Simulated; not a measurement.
# SrGaHSi, r2SCAN: a self-consistent calculation at fixed positions

Program: an electronic-structure code (development build), plane waves with its own PAW datasets. The cell matches entry 4124020 of the Crystallography Open Database, at 1.035 times its volume per atom.

## Input

Lengths are in Å, energies in eV and positions fractional. Keys for the starting density, mixing and convergence are left out.

```yaml
crystal:
  lattice:
    - [2.118013, 3.668506, 0.0]
    - [-2.118013, 3.668506, 0.0]
    - [0.0, 0.0, 5.059746]
  atoms:
    - { symbol: Sr, position: [0.0, 0.0, 0.0] }
    - { symbol: Ga, position: [0.6667, 0.6666, 0.5494] }
    - { symbol: H, position: [0.6667, 0.6666, 0.9031] }
    - { symbol: Si, position: [0.3333, 0.3334, 0.4444] }
kpoints:
  mp_grid: { grid: [5, 5, 4], shift: [0.0, 0.0, 0.5] }
magnetization:
  spin_polarized: false
scf:
  occupations: { method: fermi_dirac }
  lower_state_search: "off"
hamiltonian:
  pseudopotentials: { kind: paw }
  xc: r2scan
basis:
  ecutwfc: 500
```

## Result

- Free energy: -8002.3742 eV per cell, -2000.5935 eV per atom (its zero depends on the PAW datasets)
- Energy extrapolated to zero smearing: -8002.3738 eV per cell
- Valence electrons: 28
- k-points at the start of the run: 30
- Spin: not polarised

Electrons near each atom are the smooth valence density's integral over a sphere (radii in Å: Sr 1.40, Ga 1.40, H 0.66, Si 1.40). The spheres may overlap, only waves up to 11 Å⁻¹ are summed, and the values aren't ionic charges.

| Atom | Electrons |
|---|---|
| Sr 1 | 8.02 |
| Ga 2 | 12.22 |
| H 3 | 0.68 |
| Si 4 | 3.31 |

Long-wave Fourier components of the smooth valence density, as its integral over the cell times exp(-iG·r), in electrons:

| h k l | d, Å | Re | Im |
|---|---|---|---|
| 0 0 1 | 5.060 | -5.21 | 3.01 |
| 0 1 0 | 3.668 | -0.70 | 7.83 |
| 1 1 0 | 3.668 | -0.70 | -7.83 |
| 1 0 0 | 3.668 | -0.70 | 7.83 |
| 0 1 1 | 2.970 | 5.95 | -7.48 |
| 0 1 -1 | 2.970 | 12.1 | -4.70 |
| 1 0 1 | 2.970 | 5.95 | -7.48 |
| 1 0 -1 | 2.970 | 12.1 | -4.70 |
| 1 1 1 | 2.970 | 12.1 | 4.70 |
| 1 1 -1 | 2.970 | 5.95 | 7.48 |
| 0 0 2 | 2.530 | 11.0 | -3.87 |
| 1 2 0 | 2.118 | 10.4 | 0.00 |
| 1 -1 0 | 2.118 | 10.4 | 0.00 |
| 2 1 0 | 2.118 | 10.4 | 0.00 |

This state isn't known to be the ground state.
